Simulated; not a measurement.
# H2, a composed functional: a self-consistent calculation at fixed positions

Program: an electronic-structure code (development build), plane waves with its own PAW datasets. The system is an isolated atom, molecule or cluster in a periodic box.

## Input

Lengths are in Å, energies in eV and positions fractional. Keys for the starting density, mixing and convergence are left out.

```yaml
crystal:
  lattice:
    - [8.159274, 0.0, 0.0]
    - [0.0, 8.159274, 0.0]
    - [0.0, 0.0, 8.159274]
  atoms:
    - { symbol: H, position: [0.5, 0.5, 0.469425842], spin: 0.5 }
    - { symbol: H, position: [0.5, 0.5, 0.530574158], spin: 0.5 }
kpoints:
  mp_grid: { grid: [1, 1, 1], shift: [0, 0, 0] }
magnetization:
  spin_polarized: true
scf:
  occupations: { method: fermi_dirac }
hamiltonian:
  pseudopotentials: { kind: paw }
  xc: { preset: r2scan0, exx: 0.312 }
basis:
  ecutwfc: 500
total_charge: 1
```

## Result

- Free energy: -13.9069 eV per cell, -6.9534 eV per atom (its zero depends on the PAW datasets)
- Valence electrons: 1
- k-points at the start of the run: 1
- Spin: collinear
- Total spin moment of the cell: about 1.0 μB

Electrons near each atom are the smooth valence density's integral over a sphere (radii in Å: H 0.66). The spheres may overlap, only waves up to 11 Å⁻¹ are summed, and the values aren't ionic charges. The spin moments are the program's own, from other spheres that don't overlap.

| Atom | Electrons | Spin moment, μB |
|---|---|---|
| H 1 | 0.65 | 0.08 |
| H 2 | 0.65 | 0.08 |

Long-wave Fourier components of the smooth valence density, as its integral over the cell times exp(-iG·r), in electrons:

| h k l | d, Å | Re | Im |
|---|---|---|---|
| 0 0 1 | 8.159 | -0.96 | 0.00 |
| 0 1 0 | 8.159 | -0.97 | 0.00 |
| 1 0 0 | 8.159 | -0.97 | 0.00 |
| 0 1 1 | 5.769 | 0.93 | 0.00 |
| 0 1 -1 | 5.769 | 0.93 | 0.00 |
| 1 0 1 | 5.769 | 0.93 | 0.00 |
| 1 0 -1 | 5.769 | 0.93 | 0.00 |
| 1 1 0 | 5.769 | 0.93 | 0.00 |
| 1 -1 0 | 5.769 | 0.93 | 0.00 |
| 1 1 1 | 4.711 | -0.90 | 0.00 |
| 1 1 -1 | 4.711 | -0.90 | 0.00 |
| 1 -1 1 | 4.711 | -0.90 | 0.00 |
| 1 -1 -1 | 4.711 | -0.90 | 0.00 |
| 0 0 2 | 4.080 | 0.85 | 0.00 |

This state isn't known to be the ground state.
